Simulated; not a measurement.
# Mo2Se2, r2SCAN: a self-consistent calculation at fixed positions

Program: an electronic-structure code (development build), plane waves with its own PAW datasets. The cell is a known structure type with other elements put in, then strained and with its atoms displaced. It was generated, and needn't be a real material.

## Input

Lengths are in Å, energies in eV and positions fractional. Keys for the starting density, mixing and convergence are left out.

```yaml
crystal:
  lattice:
    - [3.597985, 0.001449, 0.003754]
    - [-1.797738, 3.117945, -0.001571]
    - [0.006561, 0.000618, 6.287567]
  atoms:
    - { symbol: Mo, position: [0.970273, 0.983366, 0.987423] }
    - { symbol: Mo, position: [0.022909, 0.013663, 0.528298] }
    - { symbol: Se, position: [0.324379, 0.681019, 0.243328] }
    - { symbol: Se, position: [0.658875, 0.322296, 0.737708] }
kpoints:
  mp_grid: { grid: [6, 6, 3], shift: [0.0, 0.0, 0.0] }
magnetization:
  spin_polarized: false
scf:
  occupations: { method: fermi_dirac, width: 0.1029 }
  lower_state_search: "off"
hamiltonian:
  pseudopotentials: { kind: paw }
  xc: r2scan
basis:
  ecutwfc: 500
```

## Result

- Free energy: -20891.0474 eV per cell, -5222.7619 eV per atom (its zero depends on the PAW datasets)
- Energy extrapolated to zero smearing: -20890.9787 eV per cell
- Valence electrons: 60
- k-points at the start of the run: 56
- Spin: not polarised

Electrons near each atom are the smooth valence density's integral over a sphere (radii in Å: Mo 1.40, Se 1.40). The spheres may overlap, only waves up to 11 Å⁻¹ are summed, and the values aren't ionic charges.

| Atom | Electrons |
|---|---|
| Mo 1 | 12.69 |
| Mo 2 | 12.79 |
| Se 3 | 15.30 |
| Se 4 | 15.62 |

Long-wave Fourier components of the smooth valence density, as its integral over the cell times exp(-iG·r), in electrons:

| h k l | d, Å | Re | Im |
|---|---|---|---|
| 0 0 1 | 6.288 | -0.36 | 3.06 |
| 0 0 2 | 3.144 | -6.67 | -4.29 |
| 0 1 0 | 3.119 | 6.41 | 0.26 |
| 1 0 0 | 3.118 | 4.76 | -0.26 |
| 1 -1 0 | 3.115 | 3.32 | -0.61 |
| 1 0 1 | 2.795 | -17.5 | 2.25 |
| 0 1 1 | 2.794 | 18.9 | 4.20 |
| 0 1 -1 | 2.794 | -18.5 | 0.79 |
| 1 -1 1 | 2.793 | 17.2 | 5.03 |
| 1 0 -1 | 2.791 | 18.1 | 0.36 |
| 1 -1 -1 | 2.790 | -16.7 | -0.93 |
| 1 0 2 | 2.216 | 18.3 | 0.83 |
| 1 -1 2 | 2.215 | 18.9 | 0.78 |
| 0 1 2 | 2.214 | 16.4 | -0.18 |

This state isn't known to be the ground state.
